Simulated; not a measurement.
# Y2In4P4, r2SCAN: a self-consistent calculation at fixed positions

Program: an electronic-structure code (development build), plane waves with its own PAW datasets. The cell is a known structure type with other elements put in, then strained and with its atoms displaced. It was generated, and needn't be a real material.

## Input

Lengths are in Å, energies in eV and positions fractional. Keys for the starting density, mixing and convergence are left out.

```yaml
crystal:
  lattice:
    - [2.047582, 3.591246, 0.021113]
    - [-2.100715, 3.621922, 0.030188]
    - [-0.039279, 0.128196, 17.889852]
  atoms:
    - { symbol: "Y", position: [0.034134, 0.904397, 0.492849] }
    - { symbol: "Y", position: [0.947201, 0.984498, 0.985368] }
    - { symbol: In, position: [0.585231, 0.761033, 0.334133] }
    - { symbol: In, position: [0.201386, 0.421646, 0.831043] }
    - { symbol: In, position: [0.706351, 0.637444, 0.12837] }
    - { symbol: In, position: [0.374429, 0.310307, 0.667311] }
    - { symbol: P, position: [0.348657, 0.311539, 0.39849] }
    - { symbol: P, position: [0.766398, 0.570406, 0.900106] }
    - { symbol: P, position: [0.417268, 0.349261, 0.10733] }
    - { symbol: P, position: [0.662607, 0.598548, 0.619676] }
kpoints:
  mp_grid: { grid: [5, 5, 1], shift: [0.0, 0.5, 0.0] }
magnetization:
  spin_polarized: false
scf:
  occupations: { method: fermi_dirac }
  lower_state_search: "off"
hamiltonian:
  pseudopotentials: { kind: paw }
  xc: r2scan
basis:
  ecutwfc: 500
```

## Result

- Free energy: -33203.7890 eV per cell, -3320.3789 eV per atom (its zero depends on the PAW datasets)
- Energy extrapolated to zero smearing: -33203.6951 eV per cell
- Valence electrons: 94
- k-points at the start of the run: 13
- Spin: not polarised

Electrons near each atom are the smooth valence density's integral over a sphere (radii in Å: Y 1.40, In 1.40, P 1.39). The spheres may overlap, only waves up to 11 Å⁻¹ are summed, and the values aren't ionic charges.

| Atom | Electrons |
|---|---|
| Y 1 | 8.73 |
| Y 2 | 8.88 |
| In 3 | 11.50 |
| In 4 | 11.81 |
| In 5 | 11.76 |
| In 6 | 11.59 |
| P 7 | 4.66 |
| P 8 | 5.16 |
| P 9 | 4.87 |
| P 10 | 4.64 |

Long-wave Fourier components of the smooth valence density, as its integral over the cell times exp(-iG·r), in electrons:

| h k l | d, Å | Re | Im |
|---|---|---|---|
| 0 0 1 | 17.888 | 2.53 | 2.71 |
| 0 0 2 | 8.944 | 4.54 | 0.78 |
| 0 0 3 | 5.963 | 3.43 | -7.22 |
| 0 0 4 | 4.472 | -21.0 | -1.80 |
| 0 1 0 | 3.619 | -11.6 | 5.32 |
| 1 1 0 | 3.606 | -10.6 | 4.56 |
| 0 0 5 | 3.578 | -10.1 | 0.27 |
| 1 0 0 | 3.573 | -6.12 | 0.52 |
| 0 1 1 | 3.554 | 12.6 | -7.38 |
| 1 1 1 | 3.545 | -19.6 | -2.45 |
| 0 1 -1 | 3.539 | -24.4 | 6.15 |
| 1 1 -1 | 3.525 | 15.8 | -1.03 |
| 1 0 1 | 3.506 | 23.9 | 13.8 |
| 1 0 -1 | 3.502 | -10.2 | 0.27 |

This state isn't known to be the ground state.
